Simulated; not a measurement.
# YHg, a composed functional: a self-consistent calculation at fixed positions

Program: an electronic-structure code (development build), plane waves with its own PAW datasets. The cell is a known structure type with other elements put in, then strained and with its atoms displaced. It was generated, and needn't be a real material.

## Input

Lengths are in Å, energies in eV and positions fractional. Keys for the starting density, mixing and convergence are left out.

```yaml
crystal:
  lattice:
    - [3.912401, -0.002597, 0.06002]
    - [-0.002597, 3.88507, -0.015668]
    - [0.06002, -0.015668, 3.938594]
  atoms:
    - { symbol: "Y", position: [0.489625, 0.494251, 0.533215] }
    - { symbol: Hg, position: [0.00948, 0.997938, 0.98501] }
kpoints:
  mp_grid: { grid: [5, 5, 5], shift: [0.5, 0.0, 0.5] }
magnetization:
  spin_polarized: false
scf:
  occupations: { method: fermi_dirac }
  lower_state_search: "off"
hamiltonian:
  pseudopotentials: { kind: paw }
  xc: { exchange: rpw86, correlation: pbe }
basis:
  ecutwfc: 420
```

## Result

- Free energy: -17782.6339 eV per cell, -8891.3169 eV per atom (its zero depends on the PAW datasets)
- Energy extrapolated to zero smearing: -17782.6004 eV per cell
- Valence electrons: 31
- k-points at the start of the run: 63
- Spin: not polarised

Electrons near each atom are the smooth valence density's integral over a sphere (radii in Å: Y 1.40, Hg 1.40). The spheres may overlap, only waves up to 11 Å⁻¹ are summed, and the values aren't ionic charges.

| Atom | Electrons |
|---|---|
| Y 1 | 8.70 |
| Hg 2 | 18.59 |

Long-wave Fourier components of the smooth valence density, as its integral over the cell times exp(-iG·r), in electrons:

| h k l | d, Å | Re | Im |
|---|---|---|---|
| 0 0 1 | 3.937 | 8.42 | 2.83 |
| 1 0 0 | 3.911 | 8.31 | -1.34 |
| 0 1 0 | 3.885 | 8.31 | -0.05 |
| 1 0 1 | 2.818 | 16.5 | -0.28 |
| 0 1 -1 | 2.776 | 16.2 | 0.19 |
| 1 -1 0 | 2.758 | 16.2 | -0.71 |
| 1 1 0 | 2.755 | 16.2 | -0.07 |
| 0 1 1 | 2.754 | 16.0 | 0.44 |
| 1 0 -1 | 2.733 | 15.7 | -0.51 |
| 1 -1 1 | 2.288 | 5.67 | 0.86 |
| 1 1 1 | 2.274 | 5.59 | 0.83 |
| 1 1 -1 | 2.240 | 5.55 | -2.36 |
| 1 -1 -1 | 2.231 | 5.42 | -2.33 |
| 0 0 2 | 1.969 | 9.90 | 0.29 |

This state isn't known to be the ground state.
